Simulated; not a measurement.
# Ti4B8, PBE: a self-consistent calculation at fixed positions

Program: an electronic-structure code (development build), plane waves with its own PAW datasets. The cell is strained, with displaced atoms. It was generated, and needn't be a real material.

## Input

Lengths are in Å, energies in eV and positions fractional. Keys for the starting density, mixing and convergence are left out.

```yaml
crystal:
  lattice:
    - [3.085212, 5.382236, 0.000814]
    - [-3.078026, 5.378087, -0.032589]
    - [0.0178, -0.009776, 3.310853]
  atoms:
    - { symbol: Ti, position: [0.005121, 0.000801, 0.005679] }
    - { symbol: Ti, position: [0.997609, 0.501141, 0.005653] }
    - { symbol: Ti, position: [0.502868, 0.002806, 0.013065] }
    - { symbol: Ti, position: [0.502645, 0.494942, 0.997025] }
    - { symbol: B, position: [0.168518, 0.163017, 0.484773] }
    - { symbol: B, position: [0.165958, 0.669793, 0.517177] }
    - { symbol: B, position: [0.674264, 0.158866, 0.498876] }
    - { symbol: B, position: [0.665995, 0.662286, 0.497668] }
    - { symbol: B, position: [0.337965, 0.319386, 0.512407] }
    - { symbol: B, position: [0.326813, 0.836914, 0.491679] }
    - { symbol: B, position: [0.834725, 0.345279, 0.522116] }
    - { symbol: B, position: [0.832055, 0.833121, 0.500573] }
kpoints:
  mp_grid: { grid: [4, 4, 5], shift: [0.5, 0.0, 0.5] }
magnetization:
  spin_polarized: false
scf:
  occupations: { method: fermi_dirac }
  lower_state_search: "off"
hamiltonian:
  pseudopotentials: { kind: paw }
  xc: pbe
basis:
  ecutwfc: 420
```

## Result

- Free energy: -11258.1861 eV per cell, -938.1822 eV per atom (its zero depends on the PAW datasets)
- Energy extrapolated to zero smearing: -11258.1565 eV per cell
- Valence electrons: 72
- k-points at the start of the run: 40
- Spin: not polarised

Electrons near each atom are the smooth valence density's integral over a sphere (radii in Å: Ti 1.40, B 1.15). The spheres may overlap, only waves up to 11 Å⁻¹ are summed, and the values aren't ionic charges.

| Atom | Electrons |
|---|---|
| Ti 1 | 11.25 |
| Ti 2 | 11.24 |
| Ti 3 | 11.26 |
| Ti 4 | 11.20 |
| B 5 | 3.33 |
| B 6 | 3.22 |
| B 7 | 3.25 |
| B 8 | 3.30 |
| B 9 | 3.24 |
| B 10 | 3.29 |
| B 11 | 3.30 |
| B 12 | 3.28 |

Long-wave Fourier components of the smooth valence density, as its integral over the cell times exp(-iG·r), in electrons:

| h k l | d, Å | Re | Im |
|---|---|---|---|
| 1 1 0 | 5.380 | -0.16 | -0.17 |
| 1 0 0 | 5.351 | 0.10 | 0.21 |
| 0 1 0 | 5.345 | 0.22 | -0.43 |
| 0 0 1 | 3.311 | 18.7 | -0.82 |
| 2 1 0 | 3.102 | -0.03 | -1.21 |
| 1 2 0 | 3.098 | 0.01 | 0.38 |
| 1 -1 0 | 3.082 | 0.00 | -1.10 |
| 0 1 -1 | 2.830 | -0.22 | 0.66 |
| 1 1 -1 | 2.827 | 0.34 | -0.67 |
| 1 0 1 | 2.824 | -0.13 | 0.14 |
| 1 1 1 | 2.812 | -0.10 | 1.01 |
| 1 0 -1 | 2.807 | 0.06 | 0.05 |
| 0 1 1 | 2.799 | -0.08 | -1.39 |
| 2 2 0 | 2.690 | 21.6 | -0.69 |

This state isn't known to be the ground state.
